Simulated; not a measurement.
# Ca4HgP2, PBE: a self-consistent calculation at fixed positions

Program: an electronic-structure code (development build), plane waves with its own PAW datasets. The cell is a known structure type with other elements put in, then strained and with its atoms displaced. It was generated, and needn't be a real material.

## Input

Lengths are in Å, energies in eV and positions fractional. Keys for the starting density, mixing and convergence are left out.

```yaml
crystal:
  lattice:
    - [5.139162, 0.07877, 0.066775]
    - [-2.501364, 4.165081, 0.023556]
    - [0.067622, -2.691606, 8.670084]
  atoms:
    - { symbol: Ca, position: [0.174147, 0.366724, 0.620754] }
    - { symbol: Ca, position: [0.793811, 0.492965, 0.366024] }
    - { symbol: Hg, position: [0.012277, 0.989136, 0.029603] }
    - { symbol: P, position: [0.080359, 0.211758, 0.277036] }
    - { symbol: P, position: [0.892054, 0.812007, 0.738833] }
    - { symbol: Ca, position: [0.387903, 0.821553, 0.206217] }
    - { symbol: Ca, position: [0.608952, 0.206106, 0.780323] }
kpoints:
  mp_grid: { grid: [4, 5, 2], shift: [0.5, 0.0, 0.0] }
magnetization:
  spin_polarized: false
scf:
  occupations: { method: fermi_dirac }
  lower_state_search: "off"
hamiltonian:
  pseudopotentials: { kind: paw }
  xc: pbe
basis:
  ecutwfc: 420
```

## Result

- Free energy: -22594.0486 eV per cell, -3227.7212 eV per atom (its zero depends on the PAW datasets)
- Energy extrapolated to zero smearing: -22593.9731 eV per cell
- Valence electrons: 70
- k-points at the start of the run: 20
- Spin: not polarised

Electrons near each atom are the smooth valence density's integral over a sphere (radii in Å: Ca 1.40, Hg 1.40, P 1.39). The spheres may overlap, only waves up to 11 Å⁻¹ are summed, and the values aren't ionic charges.

| Atom | Electrons |
|---|---|
| Ca 1 | 8.48 |
| Ca 2 | 8.61 |
| Hg 3 | 18.84 |
| P 4 | 4.96 |
| P 5 | 4.53 |
| Ca 6 | 8.53 |
| Ca 7 | 8.51 |

Long-wave Fourier components of the smooth valence density, as its integral over the cell times exp(-iG·r), in electrons:

| h k l | d, Å | Re | Im |
|---|---|---|---|
| 0 0 1 | 8.704 | 8.90 | -3.78 |
| 1 0 0 | 4.407 | 15.2 | -0.28 |
| 0 0 2 | 4.352 | -4.52 | -6.21 |
| 1 -1 0 | 4.259 | 8.05 | -2.80 |
| 1 0 -1 | 4.162 | 11.5 | 1.10 |
| 0 1 -1 | 4.132 | 13.5 | 7.19 |
| 1 -1 1 | 4.114 | 11.8 | -1.08 |
| 0 1 0 | 4.030 | 10.4 | -5.00 |
| 1 0 1 | 3.736 | 5.35 | -3.72 |
| 1 -1 -1 | 3.591 | 10.3 | -4.16 |
| 0 1 -2 | 3.493 | 5.83 | 9.36 |
| 1 -1 2 | 3.343 | 31.1 | -7.96 |
| 1 0 -2 | 3.327 | 31.4 | 2.41 |
| 0 1 1 | 3.316 | 30.6 | 3.65 |

This state isn't known to be the ground state.
